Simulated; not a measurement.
# SiCs2F5B, PBE: a self-consistent calculation at fixed positions

Program: an electronic-structure code (development build), plane waves with its own PAW datasets. The cell is a crystal's, with a point defect. It was generated, and needn't be a real material.

## Input

Lengths are in Å, energies in eV and positions fractional. Keys for the starting density, mixing and convergence are left out.

```yaml
crystal:
  lattice:
    - [-0.101349, 4.380279, 4.414275]
    - [4.589942, -0.135767, 4.448693]
    - [4.527562, 4.352316, -0.073386]
  atoms:
    - { symbol: Si, position: [0.003219, 0.996618, 0.001919] }
    - { symbol: Cs, position: [0.250228, 0.246781, 0.266237] }
    - { symbol: Cs, position: [0.754647, 0.732382, 0.755371] }
    - { symbol: F, position: [0.791765, 0.206184, 0.212532] }
    - { symbol: F, position: [0.211577, 0.801925, 0.209568] }
    - { symbol: F, position: [0.207883, 0.792235, 0.782846] }
    - { symbol: F, position: [0.802474, 0.206529, 0.789105] }
    - { symbol: B, position: [0.201776, 0.202512, 0.786778] }
    - { symbol: F, position: [0.776942, 0.791223, 0.229903] }
kpoints:
  mp_grid: { grid: [4, 4, 4], shift: [0.0, 0.0, 0.0] }
magnetization:
  spin_polarized: false
scf:
  occupations: { method: fermi_dirac }
  lower_state_search: "off"
hamiltonian:
  pseudopotentials: { kind: paw }
  xc: pbe
basis:
  ecutwfc: 420
```

## Result

- Free energy: -16178.1029 eV per cell, -1797.5670 eV per atom (its zero depends on the PAW datasets)
- Energy extrapolated to zero smearing: -16178.0922 eV per cell
- Valence electrons: 60
- k-points at the start of the run: 36
- Spin: not polarised

Electrons near each atom are the smooth valence density's integral over a sphere (radii in Å: Si 1.40, Cs 1.40, F 0.96, B 1.15). The spheres may overlap, only waves up to 11 Å⁻¹ are summed, and the values aren't ionic charges.

| Atom | Electrons |
|---|---|
| Si 1 | 4.75 |
| Cs 2 | 6.69 |
| Cs 3 | 6.69 |
| F 4 | 6.68 |
| F 5 | 6.70 |
| F 6 | 6.67 |
| F 7 | 6.70 |
| B 8 | 2.47 |
| F 9 | 6.67 |

Long-wave Fourier components of the smooth valence density, as its integral over the cell times exp(-iG·r), in electrons:

| h k l | d, Å | Re | Im |
|---|---|---|---|
| 0 1 0 | 5.288 | 11.4 | 4.01 |
| 1 0 0 | 5.231 | 11.3 | 3.99 |
| 0 0 1 | 5.192 | 9.21 | -4.19 |
| 1 1 1 | 5.079 | 11.6 | 3.83 |
| 0 1 1 | 4.607 | 1.25 | -1.17 |
| 1 1 0 | 4.467 | 9.41 | 0.20 |
| 1 0 1 | 4.431 | 1.83 | 1.33 |
| 1 -1 0 | 3.253 | -3.97 | 0.13 |
| 1 0 -1 | 3.222 | 2.51 | 0.85 |
| 1 2 1 | 3.192 | 3.13 | 1.11 |
| 0 1 -1 | 3.185 | 2.96 | 2.53 |
| 1 1 2 | 3.137 | -5.45 | -1.08 |
| 2 1 1 | 3.108 | 2.88 | 2.68 |
| 1 -1 -1 | 2.789 | -3.04 | 3.99 |

This state isn't known to be the ground state.
